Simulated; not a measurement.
# Er4Mn2Si2O8S, PBE: a self-consistent calculation at fixed positions

Program: an electronic-structure code (development build), plane waves with its own PAW datasets. The cell is a crystal's, with a point defect. It was generated, and needn't be a real material.

## Input

Lengths are in Å, energies in eV and positions fractional. Keys for the starting density, mixing and convergence are left out.

```yaml
crystal:
  lattice:
    - [7.311743, -1.3e-05, -0.023107]
    - [-1.1e-05, 6.221406, 0.007984]
    - [-0.018185, 0.00739, 5.730108]
  atoms:
    - { symbol: Er, position: [0.752328, 0.84155, 0.998617] }
    - { symbol: Er, position: [0.743812, 0.147126, 0.483455] }
    - { symbol: Er, position: [0.235239, 0.830045, 0.982922] }
    - { symbol: Er, position: [0.244469, 0.179226, 0.505567] }
    - { symbol: Mn, position: [0.49883, 0.329083, 0.990471] }
    - { symbol: Mn, position: [0.005492, 0.656467, 0.506029] }
    - { symbol: Si, position: [0.004205, 0.313797, 0.981524] }
    - { symbol: Si, position: [0.502561, 0.679014, 0.490027] }
    - { symbol: O, position: [0.504891, 0.695929, 0.166223] }
    - { symbol: O, position: [0.011716, 0.301723, 0.674632] }
    - { symbol: O, position: [0.500958, 0.394362, 0.583773] }
    - { symbol: O, position: [0.992435, 0.618867, 0.085853] }
    - { symbol: O, position: [0.791996, 0.185654, 0.097419] }
    - { symbol: O, position: [0.716699, 0.805861, 0.598425] }
    - { symbol: O, position: [0.217172, 0.187549, 0.090347] }
    - { symbol: O, position: [0.285101, 0.81521, 0.603518] }
    - { symbol: S, position: [0.520762, 0.549858, 0.735371] }
kpoints:
  mp_grid: { grid: [3, 3, 3], shift: [0.0, 0.5, 0.0] }
magnetization:
  spin_polarized: false
scf:
  occupations: { method: fermi_dirac }
  lower_state_search: "off"
hamiltonian:
  pseudopotentials: { kind: paw }
  xc: pbe
basis:
  ecutwfc: 420
```

## Result

- Free energy: -62849.0700 eV per cell, -3697.0041 eV per atom (its zero depends on the PAW datasets)
- Energy extrapolated to zero smearing: -62847.8384 eV per cell
- Valence electrons: 180
- k-points at the start of the run: 14
- Spin: not polarised

Electrons near each atom are the smooth valence density's integral over a sphere (radii in Å: Er 1.40, Mn 1.40, Si 1.40, O 0.95, S 1.32). The spheres may overlap, only waves up to 11 Å⁻¹ are summed, and the values aren't ionic charges.

| Atom | Electrons |
|---|---|
| Er 1 | 20.19 |
| Er 2 | 20.14 |
| Er 3 | 20.14 |
| Er 4 | 20.19 |
| Mn 5 | 14.55 |
| Mn 6 | 13.95 |
| Si 7 | 4.31 |
| Si 8 | 5.68 |
| O 9 | 5.66 |
| O 10 | 5.75 |
| O 11 | 6.34 |
| O 12 | 5.61 |
| O 13 | 5.68 |
| O 14 | 5.70 |
| O 15 | 5.66 |
| O 16 | 5.66 |
| S 17 | 8.61 |

Long-wave Fourier components of the smooth valence density, as its integral over the cell times exp(-iG·r), in electrons:

| h k l | d, Å | Re | Im |
|---|---|---|---|
| 1 0 0 | 7.312 | -2.89 | 0.13 |
| 0 1 0 | 6.221 | 15.5 | 1.70 |
| 0 0 1 | 5.730 | 0.17 | 7.61 |
| 1 1 0 | 4.738 | 2.26 | 14.2 |
| 1 -1 0 | 4.738 | 6.61 | -6.83 |
| 1 0 -1 | 4.524 | -15.4 | 3.29 |
| 1 0 1 | 4.496 | -6.22 | -1.97 |
| 0 1 1 | 4.220 | -0.86 | 25.1 |
| 0 1 -1 | 4.209 | 3.90 | 33.5 |
| 1 -1 -1 | 3.662 | 3.99 | -8.13 |
| 2 0 0 | 3.656 | -33.5 | -6.60 |
| 1 1 -1 | 3.655 | 6.65 | -2.29 |
| 1 1 1 | 3.648 | 12.5 | 2.86 |
| 1 -1 1 | 3.641 | 8.13 | 0.11 |

This state isn't known to be the ground state.
